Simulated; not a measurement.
# Y2C2N6H6, PBE: a self-consistent calculation at fixed positions

Program: an electronic-structure code (development build), plane waves with its own PAW datasets. The cell is a known structure type with other elements put in, at an estimated volume. It was generated, and needn't be a real material.

## Input

Lengths are in Å, energies in eV and positions fractional. Keys for the starting density, mixing and convergence are left out.

```yaml
crystal:
  lattice:
    - [2.658898, 4.605351, 0.0]
    - [-2.658908, 4.605351, 0.0]
    - [0.0, 0.0, 6.7442]
  atoms:
    - { symbol: "Y", position: [0.0, 0.0, 0.0] }
    - { symbol: "Y", position: [0.0, 0.0, 0.5] }
    - { symbol: C, position: [0.33333, 0.33334, 0.25] }
    - { symbol: C, position: [0.66667, 0.66666, 0.75] }
    - { symbol: "N", position: [0.3174, 0.0806, 0.25] }
    - { symbol: "N", position: [0.9194, 0.398, 0.75] }
    - { symbol: "N", position: [0.602, 0.3174, 0.25] }
    - { symbol: "N", position: [0.6826, 0.9194, 0.75] }
    - { symbol: "N", position: [0.0806, 0.602, 0.25] }
    - { symbol: "N", position: [0.398, 0.6826, 0.75] }
    - { symbol: H, position: [0.5294, 0.9097, 0.25] }
    - { symbol: H, position: [0.0903, 0.4391, 0.75] }
    - { symbol: H, position: [0.5609, 0.5294, 0.25] }
    - { symbol: H, position: [0.4706, 0.0903, 0.75] }
    - { symbol: H, position: [0.9097, 0.5609, 0.25] }
    - { symbol: H, position: [0.4391, 0.4706, 0.75] }
kpoints:
  mp_grid: { grid: [4, 4, 3], shift: [0.0, 0.0, 0.0] }
magnetization:
  spin_polarized: false
scf:
  occupations: { method: fermi_dirac }
  lower_state_search: "off"
hamiltonian:
  pseudopotentials: { kind: paw }
  xc: pbe
basis:
  ecutwfc: 420
```

## Result

- Free energy: -10604.4146 eV per cell, -662.7759 eV per atom (its zero depends on the PAW datasets)
- Energy extrapolated to zero smearing: -10604.3143 eV per cell
- Valence electrons: 66
- k-points at the start of the run: 8
- Spin: not polarised

Electrons near each atom are the smooth valence density's integral over a sphere (radii in Å: Y 1.40, C 1.06, N 1.02, H 0.66). The spheres may overlap, only waves up to 11 Å⁻¹ are summed, and the values aren't ionic charges.

| Atom | Electrons |
|---|---|
| Y 1 | 8.86 |
| Y 2 | 8.86 |
| C 3 | 4.97 |
| C 4 | 4.97 |
| N 5 | 5.33 |
| N 6 | 5.33 |
| N 7 | 5.33 |
| N 8 | 5.33 |
| N 9 | 5.33 |
| N 10 | 5.33 |
| H 11 | 0.94 |
| H 12 | 0.94 |
| H 13 | 0.94 |
| H 14 | 0.94 |
| H 15 | 0.94 |
| H 16 | 0.94 |

Long-wave Fourier components of the smooth valence density, as its integral over the cell times exp(-iG·r), in electrons:

| h k l | d, Å | Re | Im |
|---|---|---|---|
| 1 1 0 | 4.605 | 7.87 | 0.00 |
| 1 0 0 | 4.605 | 7.87 | 0.00 |
| 0 1 0 | 4.605 | 7.87 | 0.00 |
| 1 1 1 | 3.803 | 9.54 | 0.00 |
| 1 1 -1 | 3.803 | -9.54 | 0.00 |
| 0 1 1 | 3.803 | -9.54 | 0.00 |
| 0 1 -1 | 3.803 | 9.54 | 0.00 |
| 1 0 1 | 3.803 | -9.54 | 0.00 |
| 1 0 -1 | 3.803 | 9.54 | 0.00 |
| 0 0 2 | 3.372 | -18.9 | 0.00 |
| 0 1 2 | 2.721 | 14.3 | 0.00 |
| 0 1 -2 | 2.721 | 14.3 | 0.00 |
| 1 0 2 | 2.721 | 14.3 | 0.00 |
| 1 0 -2 | 2.721 | 14.3 | 0.00 |

This state isn't known to be the ground state.
